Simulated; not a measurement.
# SeH2Cd2, a composed functional: a self-consistent calculation at fixed positions

Program: an electronic-structure code (development build), plane waves with its own PAW datasets. The cell is a known structure type with other elements put in, at an estimated volume. It was generated, and needn't be a real material.

## Input

Lengths are in Å, energies in eV and positions fractional. Keys for the starting density, mixing and convergence are left out.

```yaml
crystal:
  lattice:
    - [3.75395, 0.0, 0.0]
    - [-1.876975, 3.251019, 0.0]
    - [0.0, 0.0, 6.643318]
  atoms:
    - { symbol: Se, position: [0.0, 0.0, 0.0] }
    - { symbol: H, position: [0.3333, 0.6667, 0.62] }
    - { symbol: H, position: [0.6667, 0.3333, 0.38] }
    - { symbol: Cd, position: [0.3333, 0.6667, 0.29] }
    - { symbol: Cd, position: [0.6667, 0.3333, 0.71] }
kpoints:
  mp_grid: { grid: [3, 3, 2], shift: [0, 0, 0] }
magnetization:
  spin_polarized: false
scf:
  occupations: { method: fermi_dirac }
hamiltonian:
  pseudopotentials: { kind: paw }
  xc:
    exchange: hjs_pbesol
    correlation: pbesol
    exx: { coeff: 0.157, omega: 0.278 }
basis:
  ecutwfc: 420
```

## Result

The hybrid ran on the mesh above. Its free energy and density were then corrected to a 6×6×3 mesh, by adding the change that a PBEsol run showed between the two meshes.

- Free energy: -21860.2425 eV per cell, -4372.0485 eV per atom (its zero depends on the PAW datasets)
- Valence electrons: 58
- k-points at the start of the run: 8
- Spin: not polarised

Electrons near each atom are the smooth valence density's integral over a sphere (radii in Å: Se 1.40, H 0.66, Cd 1.40). The spheres may overlap, only waves up to 11 Å⁻¹ are summed, and the values aren't ionic charges.

| Atom | Electrons |
|---|---|
| Se 1 | 14.98 |
| H 2 | 0.60 |
| H 3 | 0.60 |
| Cd 4 | 18.55 |
| Cd 5 | 18.55 |

Long-wave Fourier components of the smooth valence density, as its integral over the cell times exp(-iG·r), in electrons:

| h k l | d, Å | Re | Im |
|---|---|---|---|
| 0 0 1 | 6.643 | 4.36 | 0.00 |
| 0 0 2 | 3.322 | -13.3 | 0.00 |
| 0 1 0 | 3.251 | -3.46 | 0.00 |
| 1 0 0 | 3.251 | -3.46 | 0.00 |
| 1 -1 0 | 3.251 | -3.47 | 0.00 |
| 0 1 1 | 2.920 | 35.8 | 0.00 |
| 0 1 -1 | 2.920 | -6.81 | 0.00 |
| 1 0 1 | 2.920 | -6.81 | 0.00 |
| 1 0 -1 | 2.920 | 35.8 | 0.00 |
| 1 -1 1 | 2.920 | 35.8 | 0.00 |
| 1 -1 -1 | 2.920 | -6.80 | 0.00 |
| 0 1 2 | 2.323 | 10.2 | 0.00 |
| 0 1 -2 | 2.323 | 26.6 | 0.00 |
| 1 0 2 | 2.323 | 26.6 | 0.00 |

This state isn't known to be the ground state.
